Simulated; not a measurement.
# Dy2O2C2, PBE: a self-consistent calculation at fixed positions

Program: an electronic-structure code (development build), plane waves with its own PAW datasets. The cell is a known structure type with other elements put in, at an estimated volume. It was generated, and needn't be a real material.

## Input

Lengths are in Å, energies in eV and positions fractional. Keys for the starting density, mixing and convergence are left out.

```yaml
crystal:
  lattice:
    - [3.90230517, 0.0, 0.0]
    - [0.0, 3.90230517, 0.0]
    - [0.0, 0.0, 5.58207917]
  atoms:
    - { symbol: Dy, position: [0.0, 0.5, 0.778], spin: 5.0 }
    - { symbol: Dy, position: [0.5, 0.0, 0.222], spin: -5.0 }
    - { symbol: O, position: [0.0, 0.0, 0.5] }
    - { symbol: O, position: [0.5, 0.5, 0.5] }
    - { symbol: C, position: [0.0, 0.0, 0.0] }
    - { symbol: C, position: [0.5, 0.5, 0.0] }
kpoints:
  mp_grid: { grid: [5, 5, 3], shift: [0.0, 0.0, 0.5] }
magnetization:
  spin_polarized: true
scf:
  occupations: { method: fermi_dirac }
hamiltonian:
  pseudopotentials: { kind: paw }
  xc: pbe
basis:
  ecutwfc: 420
```

## Result

- Free energy: -22844.3503 eV per cell, -3807.3917 eV per atom (its zero depends on the PAW datasets)
- Energy extrapolated to zero smearing: -22844.2082 eV per cell
- Valence electrons: 60
- k-points at the start of the run: 38 (the crystal's symmetry wasn't imposed)
- Spin: collinear
- Total spin moment of the cell: about 0.0 μB

Electrons near each atom are the smooth valence density's integral over a sphere (radii in Å: Dy 1.40, O 0.95, C 1.06). The spheres may overlap, only waves up to 11 Å⁻¹ are summed, and the values aren't ionic charges. The spin moments are the program's own, from other spheres that don't overlap.

| Atom | Electrons | Spin moment, μB |
|---|---|---|
| Dy 1 | 17.96 | 4.92 |
| Dy 2 | 17.96 | -4.92 |
| O 3 | 5.48 | 0.00 |
| O 4 | 5.48 | 0.00 |
| C 5 | 3.55 | 0.00 |
| C 6 | 3.55 | 0.00 |

Long-wave Fourier components of the smooth valence density, as its integral over the cell times exp(-iG·r), in electrons:

| h k l | d, Å | Re | Im |
|---|---|---|---|
| 0 0 1 | 5.582 | 1.67 | 0.00 |
| 0 1 1 | 3.198 | 0.00 | -25.7 |
| 0 1 -1 | 3.198 | 0.00 | 25.7 |
| 1 0 1 | 3.198 | 0.00 | 25.7 |
| 1 0 -1 | 3.198 | 0.00 | -25.7 |
| 0 0 2 | 2.791 | -9.30 | 0.00 |
| 1 1 0 | 2.759 | -10.9 | 0.00 |
| 1 -1 0 | 2.759 | -10.9 | 0.00 |
| 1 1 1 | 2.474 | -7.83 | 0.00 |
| 1 1 -1 | 2.474 | -7.83 | 0.00 |
| 1 -1 1 | 2.474 | -7.84 | 0.00 |
| 1 -1 -1 | 2.474 | -7.84 | 0.00 |
| 0 1 2 | 2.270 | 0.00 | -6.85 |
| 0 1 -2 | 2.270 | 0.00 | 6.85 |

This state isn't known to be the ground state. An open f shell has many self-consistent states, and a run often ends in a higher one.
